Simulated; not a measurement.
# Ru2Al2Ge2, PBEsol: a self-consistent calculation at fixed positions

Program: an electronic-structure code (development build), plane waves with its own PAW datasets. The cell is a known structure type with other elements put in, then strained and with its atoms displaced. It was generated, and needn't be a real material.

## Input

Lengths are in Å, energies in eV and positions fractional. Keys for the starting density, mixing and convergence are left out.

```yaml
crystal:
  lattice:
    - [3.877897, -0.029153, -0.00352]
    - [-0.029153, 3.955082, -0.003012]
    - [-0.005336, -0.004565, 6.044715]
  atoms:
    - { symbol: Ru, position: [0.985432, 0.939605, 0.969073] }
    - { symbol: Ru, position: [0.467692, 0.552504, 0.992362] }
    - { symbol: Al, position: [0.500615, 0.02604, 0.694746] }
    - { symbol: Al, position: [0.07162, 0.412508, 0.290522] }
    - { symbol: Ge, position: [0.4461, 0.995551, 0.259256] }
    - { symbol: Ge, position: [0.047644, 0.528114, 0.740105] }
kpoints:
  mp_grid: { grid: [5, 5, 3], shift: [0.0, 0.0, 0.5] }
magnetization:
  spin_polarized: false
scf:
  occupations: { method: fermi_dirac, width: 0.0132 }
  lower_state_search: "off"
hamiltonian:
  pseudopotentials: { kind: paw }
  xc: pbesol
basis:
  ecutwfc: 420
```

## Result

- Free energy: -21187.9720 eV per cell, -3531.3287 eV per atom (its zero depends on the PAW datasets)
- Energy extrapolated to zero smearing: -21187.9713 eV per cell
- Valence electrons: 66
- k-points at the start of the run: 38
- Spin: not polarised

Electrons near each atom are the smooth valence density's integral over a sphere (radii in Å: Ru 1.40, Al 1.40, Ge 1.40). The spheres may overlap, only waves up to 11 Å⁻¹ are summed, and the values aren't ionic charges.

| Atom | Electrons |
|---|---|
| Ru 1 | 15.81 |
| Ru 2 | 15.79 |
| Al 3 | 2.29 |
| Al 4 | 2.37 |
| Ge 5 | 13.47 |
| Ge 6 | 13.83 |

Long-wave Fourier components of the smooth valence density, as its integral over the cell times exp(-iG·r), in electrons:

| h k l | d, Å | Re | Im |
|---|---|---|---|
| 0 0 1 | 6.045 | 25.1 | 3.33 |
| 0 1 0 | 3.955 | 0.12 | 9.73 |
| 1 0 0 | 3.878 | 0.23 | -8.74 |
| 0 1 -1 | 3.312 | 2.31 | 24.8 |
| 0 1 1 | 3.307 | -3.13 | -10.2 |
| 1 0 -1 | 3.267 | 0.80 | -20.3 |
| 1 0 1 | 3.261 | -0.80 | 18.8 |
| 0 0 2 | 3.022 | -1.44 | 4.56 |
| 1 -1 0 | 2.790 | -2.03 | 0.59 |
| 1 1 0 | 2.748 | -0.59 | 3.91 |
| 1 -1 -1 | 2.533 | 18.9 | 0.59 |
| 1 -1 1 | 2.533 | 12.3 | 3.34 |
| 1 1 -1 | 2.504 | 23.7 | 0.34 |
| 1 1 1 | 2.500 | 8.15 | 4.71 |

This state isn't known to be the ground state.
